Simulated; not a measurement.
# KCeS2, r2SCAN with spin-orbit coupling: a self-consistent calculation at fixed positions

Program: an electronic-structure code (development build), plane waves with its own PAW datasets. The cell is a known structure type with other elements put in, at an estimated volume. It was generated, and needn't be a real material.

## Input

Lengths are in Å, energies in eV and positions fractional. Keys for the starting density, mixing and convergence are left out.

```yaml
crystal:
  lattice:
    - [4.133353, 0.0, 0.0]
    - [-2.066676, 3.579594, 0.0]
    - [-2.066676, 1.193198, 7.440912]
  atoms:
    - { symbol: K, position: [0.0, 0.0, 0.0] }
    - { symbol: Ce, position: [0.5, 0.5, 0.5], spin: 1, spin_axis: [-0.26448, 0.1527, 0.95223] }
    - { symbol: S, position: [0.23463, 0.76537, 0.70389] }
    - { symbol: S, position: [0.76537, 0.23463, 0.29611] }
kpoints:
  mp_grid: { grid: [5, 5, 3], shift: [0.5, 0.5, 0.0] }
magnetization:
  noncollinear: true
  spin_orbit: true
scf:
  occupations: { method: fermi_dirac }
hamiltonian:
  pseudopotentials: { kind: paw_fr }
  xc: r2scan
basis:
  ecutwfc: 500
```

## Result

- Free energy: -9936.6531 eV per cell, -2484.1633 eV per atom (its zero depends on the PAW datasets)
- Energy extrapolated to zero smearing: -9936.6452 eV per cell
- Valence electrons: 33
- k-points at the start of the run: 38
- Spin: spinor wavefunctions
- Total spin moment of the cell: about (-0.3, 0.1, 0.9) μB

Electrons near each atom are the smooth valence density's integral over a sphere (radii in Å: K 1.40, Ce 1.40, S 1.32). The spheres may overlap, only waves up to 11 Å⁻¹ are summed, and the values aren't ionic charges. The spin moments are the program's own, under a smooth weight round each atom that overlaps its neighbours', so an atom can show some of a neighbour's spin and they needn't add up to the total.

| Atom | Electrons | Spin moment (x, y, z), μB |
|---|---|---|
| K 1 | 7.84 | 0.00, 0.00, 0.00 |
| Ce 2 | 9.31 | -0.24, 0.14, 0.86 |
| S 3 | 5.42 | 0.00, 0.00, -0.01 |
| S 4 | 5.42 | 0.00, 0.00, -0.01 |

Long-wave Fourier components of the smooth valence density, as its integral over the cell times exp(-iG·r), in electrons:

| h k l | d, Å | Re | Im |
|---|---|---|---|
| 0 0 1 | 7.441 | -5.13 | 0.00 |
| 0 0 2 | 3.720 | 5.98 | 0.00 |
| 0 1 0 | 3.534 | 0.65 | 0.00 |
| 1 0 0 | 3.534 | 0.65 | 0.00 |
| 1 -1 -1 | 3.534 | 0.65 | 0.00 |
| 0 1 1 | 3.409 | 4.70 | 0.00 |
| 1 0 -1 | 3.409 | 4.70 | 0.00 |
| 1 -1 0 | 3.409 | 4.70 | 0.00 |
| 0 1 -1 | 3.013 | 14.8 | 0.00 |
| 1 0 1 | 3.013 | 14.8 | 0.00 |
| 1 -1 -2 | 3.013 | 14.8 | 0.00 |
| 0 1 2 | 2.793 | 2.84 | 0.00 |
| 1 0 -2 | 2.793 | 2.84 | 0.00 |
| 1 -1 1 | 2.793 | 2.84 | 0.00 |

This state isn't known to be the ground state. An open f shell has many self-consistent states, and a run often ends in a higher one.
